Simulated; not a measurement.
# Bi2Mn2O6, a composed functional: a self-consistent calculation at fixed positions

Program: an electronic-structure code (development build), plane waves with its own PAW datasets. The cell is a known structure type with other elements put in, at an estimated volume. It was generated, and needn't be a real material.

## Input

Lengths are in Å, energies in eV and positions fractional. Keys for the starting density, mixing and convergence are left out.

```yaml
crystal:
  lattice:
    - [2.8655585, 4.96328662, 0.0]
    - [-2.8655585, 4.96328662, 0.0]
    - [0.0, -3.30885741, 4.7544479]
  atoms:
    - { symbol: Bi, position: [0.0, 0.0, 0.0] }
    - { symbol: Bi, position: [0.5, 0.5, 0.5] }
    - { symbol: Mn, position: [0.22083, 0.22083, 0.66249] }
    - { symbol: Mn, position: [0.72083, 0.72083, 0.16249] }
    - { symbol: O, position: [0.40086, 0.52216, 0.85798] }
    - { symbol: O, position: [0.93496, 0.40086, 0.85798] }
    - { symbol: O, position: [0.52216, 0.93496, 0.85798] }
    - { symbol: O, position: [0.43496, 0.02216, 0.35798] }
    - { symbol: O, position: [0.02216, 0.90086, 0.35798] }
    - { symbol: O, position: [0.90086, 0.43496, 0.35798] }
kpoints:
  mp_grid: { grid: [4, 4, 4], shift: [0.0, 0.0, 0.0] }
magnetization:
  spin_polarized: false
scf:
  occupations: { method: fermi_dirac }
  lower_state_search: "off"
hamiltonian:
  pseudopotentials: { kind: paw }
  xc: { exchange: { rpw86: 0.47, slater: 0.53 }, correlation: pbe }
basis:
  ecutwfc: 420
```

## Result

- Free energy: -35523.9740 eV per cell, -3552.3974 eV per atom (its zero depends on the PAW datasets)
- Energy extrapolated to zero smearing: -35523.7286 eV per cell
- Valence electrons: 96
- k-points at the start of the run: 13
- Spin: not polarised

Electrons near each atom are the smooth valence density's integral over a sphere (radii in Å: Bi 1.40, Mn 1.40, O 0.95). The spheres may overlap, only waves up to 11 Å⁻¹ are summed, and the values aren't ionic charges.

| Atom | Electrons |
|---|---|
| Bi 1 | 12.55 |
| Bi 2 | 12.55 |
| Mn 3 | 14.70 |
| Mn 4 | 14.70 |
| O 5 | 5.55 |
| O 6 | 5.55 |
| O 7 | 5.55 |
| O 8 | 5.55 |
| O 9 | 5.55 |
| O 10 | 5.55 |

Long-wave Fourier components of the smooth valence density, as the integral over the cell of the density times exp(-iG·r), in electrons:

| h k l | d, Å | Re | Im |
|---|---|---|---|
| 0 1 -1 | 4.074 | -8.23 | 15.3 |
| 1 0 -1 | 4.074 | -8.23 | 15.3 |
| 1 1 0 | 4.074 | -8.23 | -15.3 |
| 1 1 -2 | 2.896 | 25.5 | -7.29 |
| 0 1 1 | 2.896 | 25.5 | 7.29 |
| 1 0 1 | 2.896 | 25.5 | 7.29 |
| 1 2 -1 | 2.866 | 25.3 | 0.00 |
| 1 -1 0 | 2.866 | 25.3 | 0.00 |
| 2 1 -1 | 2.866 | 25.3 | 0.00 |
| 1 2 0 | 2.454 | -8.42 | 6.73 |
| 1 2 -2 | 2.454 | 8.42 | 6.73 |
| 1 -1 1 | 2.454 | -8.42 | 6.73 |
| 1 -1 -1 | 2.454 | 8.42 | 6.73 |
| 2 1 0 | 2.454 | 8.42 | -6.73 |

This state isn't known to be the ground state. Spin polarisation was switched off, and a magnetic state may lie much lower.
